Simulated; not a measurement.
# O8NbRb3, r2SCAN: a self-consistent calculation at fixed positions

Program: an electronic-structure code (development build), plane waves with its own PAW datasets. The cell is a slab in vacuum. It was generated, and needn't be a real material.

## Input

Lengths are in Å, energies in eV and positions fractional. Keys for the starting density, mixing and convergence are left out.

```yaml
crystal:
  lattice:
    - [6.347371, 0.0, 0.0]
    - [0.143283, 9.829679, 0.0]
    - [0.0, 0.0, 18.82629673]
  atoms:
    - { symbol: O, position: [0.141604, 0.170637, 0.47754703] }
    - { symbol: O, position: [0.88562, 0.5318, 0.46332693] }
    - { symbol: O, position: [0.407103, 0.663812, 0.54850388] }
    - { symbol: O, position: [0.908165, 0.810318, 0.46256929] }
    - { symbol: Nb, position: [0.73955, 0.672657, 0.52803946] }
    - { symbol: Rb, position: [0.743674, 0.166096, 0.52913393] }
    - { symbol: O, position: [0.357105, 0.168051, 0.45149612] }
    - { symbol: O, position: [0.78219, 0.457184, 0.50889214] }
    - { symbol: O, position: [0.434886, 0.664228, 0.47439579] }
    - { symbol: O, position: [0.781122, 0.886198, 0.51042108] }
    - { symbol: Rb, position: [0.244981, 0.418298, 0.52958349] }
    - { symbol: Rb, position: [0.238079, 0.918889, 0.52713531] }
kpoints:
  mp_grid: { grid: [3, 2, 1], shift: [0.5, 0.0, 0.0] }
magnetization:
  spin_polarized: false
scf:
  occupations: { method: methfessel_paxton, width: 0.0186 }
  lower_state_search: "off"
hamiltonian:
  pseudopotentials: { kind: paw }
  xc: r2scan
efield:
  axis: 3
  dipole_correction: true
  amplitude: 0.006
basis:
  ecutwfc: 500
```

## Result

- Free energy: -18934.6653 eV per cell, -1577.8888 eV per atom (its zero depends on the PAW datasets)
- Energy extrapolated to zero smearing: -18934.6646 eV per cell
- Valence electrons: 88
- k-points at the start of the run: 4
- Spin: not polarised

Electrons near each atom are the smooth valence density's integral over a sphere (radii in Å: O 0.95, Nb 1.40, Rb 1.40). The spheres may overlap, only waves up to 11 Å⁻¹ are summed, and the values aren't ionic charges.

| Atom | Electrons |
|---|---|
| O 1 | 5.61 |
| O 2 | 5.90 |
| O 3 | 5.78 |
| O 4 | 5.70 |
| Nb 5 | 11.30 |
| Rb 6 | 7.47 |
| O 7 | 5.56 |
| O 8 | 5.91 |
| O 9 | 5.69 |
| O 10 | 5.74 |
| Rb 11 | 7.49 |
| Rb 12 | 7.50 |

Long-wave Fourier components of the smooth valence density, as its integral over the cell times exp(-iG·r), in electrons:

| h k l | d, Å | Re | Im |
|---|---|---|---|
| 0 0 1 | 18.826 | -85.1 | 2.76 |
| 0 1 0 | 9.830 | -6.63 | 12.3 |
| 0 0 2 | 9.413 | 76.8 | -4.93 |
| 0 1 1 | 8.713 | 4.15 | -13.2 |
| 0 1 -1 | 8.713 | 8.61 | -10.5 |
| 0 1 2 | 6.799 | -1.68 | 13.1 |
| 0 1 -2 | 6.799 | -9.73 | 8.27 |
| 1 0 0 | 6.347 | 1.12 | 7.03 |
| 0 0 3 | 6.275 | -64.7 | 6.22 |
| 1 0 1 | 6.014 | -2.42 | -9.07 |
| 1 0 -1 | 6.014 | -0.12 | -5.10 |
| 1 1 0 | 5.368 | -9.00 | -9.51 |
| 1 -1 0 | 5.297 | 14.6 | -3.26 |
| 0 1 3 | 5.289 | -0.39 | -12.0 |

This state isn't known to be the ground state.
